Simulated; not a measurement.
# Cu2Ca4Br6Cl2, a composed functional: a self-consistent calculation at fixed positions

Program: an electronic-structure code (development build), plane waves with its own PAW datasets. The cell is a known structure type with other elements put in, at an estimated volume. It was generated, and needn't be a real material.

## Input

Lengths are in Å, energies in eV and positions fractional. Keys for the starting density, mixing and convergence are left out.

```yaml
crystal:
  lattice:
    - [4.57641668, 0.0, 0.0]
    - [0.0, 4.57641668, 0.0]
    - [0.0, 0.0, 16.23391067]
  atoms:
    - { symbol: Cu, position: [0.25, 0.25, 0.2907] }
    - { symbol: Cu, position: [0.75, 0.75, 0.7093] }
    - { symbol: Ca, position: [0.25, 0.25, 0.841] }
    - { symbol: Ca, position: [0.75, 0.75, 0.159] }
    - { symbol: Br, position: [0.75, 0.25, 0.2637] }
    - { symbol: Br, position: [0.25, 0.75, 0.2637] }
    - { symbol: Br, position: [0.25, 0.75, 0.7363] }
    - { symbol: Br, position: [0.75, 0.25, 0.7363] }
    - { symbol: Cl, position: [0.25, 0.25, 0.0736] }
    - { symbol: Cl, position: [0.75, 0.75, 0.9264] }
    - { symbol: Br, position: [0.25, 0.25, 0.4265] }
    - { symbol: Br, position: [0.75, 0.75, 0.5735] }
    - { symbol: Ca, position: [0.25, 0.25, 0.5945] }
    - { symbol: Ca, position: [0.75, 0.75, 0.4055] }
kpoints:
  mp_grid: { grid: [4, 4, 2], shift: [0.0, 0.0, 0.5] }
magnetization:
  spin_polarized: false
scf:
  occupations: { method: gaussian, width: 0.0938 }
  lower_state_search: "off"
hamiltonian:
  pseudopotentials: { kind: paw }
  xc: { exchange: r2scan, correlation: pbe }
basis:
  ecutwfc: 500
```

## Result

- Free energy: -39485.5093 eV per cell, -2820.3935 eV per atom (its zero depends on the PAW datasets)
- Energy extrapolated to zero smearing: -39485.5023 eV per cell
- Valence electrons: 134
- k-points at the start of the run: 6
- Spin: not polarised

Electrons near each atom are the smooth valence density's integral over a sphere (radii in Å: Cu 1.40, Ca 1.40, Br 1.40, Cl 1.28). The spheres may overlap, only waves up to 11 Å⁻¹ are summed, and the values aren't ionic charges.

| Atom | Electrons |
|---|---|
| Cu 1 | 19.24 |
| Cu 2 | 19.24 |
| Ca 3 | 8.32 |
| Ca 4 | 8.32 |
| Br 5 | 6.43 |
| Br 6 | 6.43 |
| Br 7 | 6.43 |
| Br 8 | 6.43 |
| Cl 9 | 6.19 |
| Cl 10 | 6.19 |
| Br 11 | 6.33 |
| Br 12 | 6.33 |
| Ca 13 | 8.42 |
| Ca 14 | 8.42 |

Long-wave Fourier components of the smooth valence density, as its integral over the cell times exp(-iG·r), in electrons:

| h k l | d, Å | Re | Im |
|---|---|---|---|
| 0 0 1 | 16.234 | -17.2 | 0.00 |
| 0 0 2 | 8.117 | -41.5 | 0.00 |
| 0 0 3 | 5.411 | 17.5 | 0.00 |
| 0 1 1 | 4.405 | -21.0 | 0.00 |
| 0 1 -1 | 4.405 | 21.0 | 0.00 |
| 1 0 1 | 4.405 | -21.0 | 0.00 |
| 1 0 -1 | 4.405 | 21.0 | 0.00 |
| 0 0 4 | 4.059 | 9.88 | 0.00 |
| 0 1 2 | 3.986 | 14.4 | 0.00 |
| 0 1 -2 | 3.986 | -14.4 | 0.00 |
| 1 0 2 | 3.986 | 14.4 | 0.00 |
| 1 0 -2 | 3.986 | -14.4 | 0.00 |
| 0 1 3 | 3.494 | 20.4 | 0.00 |
| 0 1 -3 | 3.494 | -20.4 | 0.00 |

This state isn't known to be the ground state.
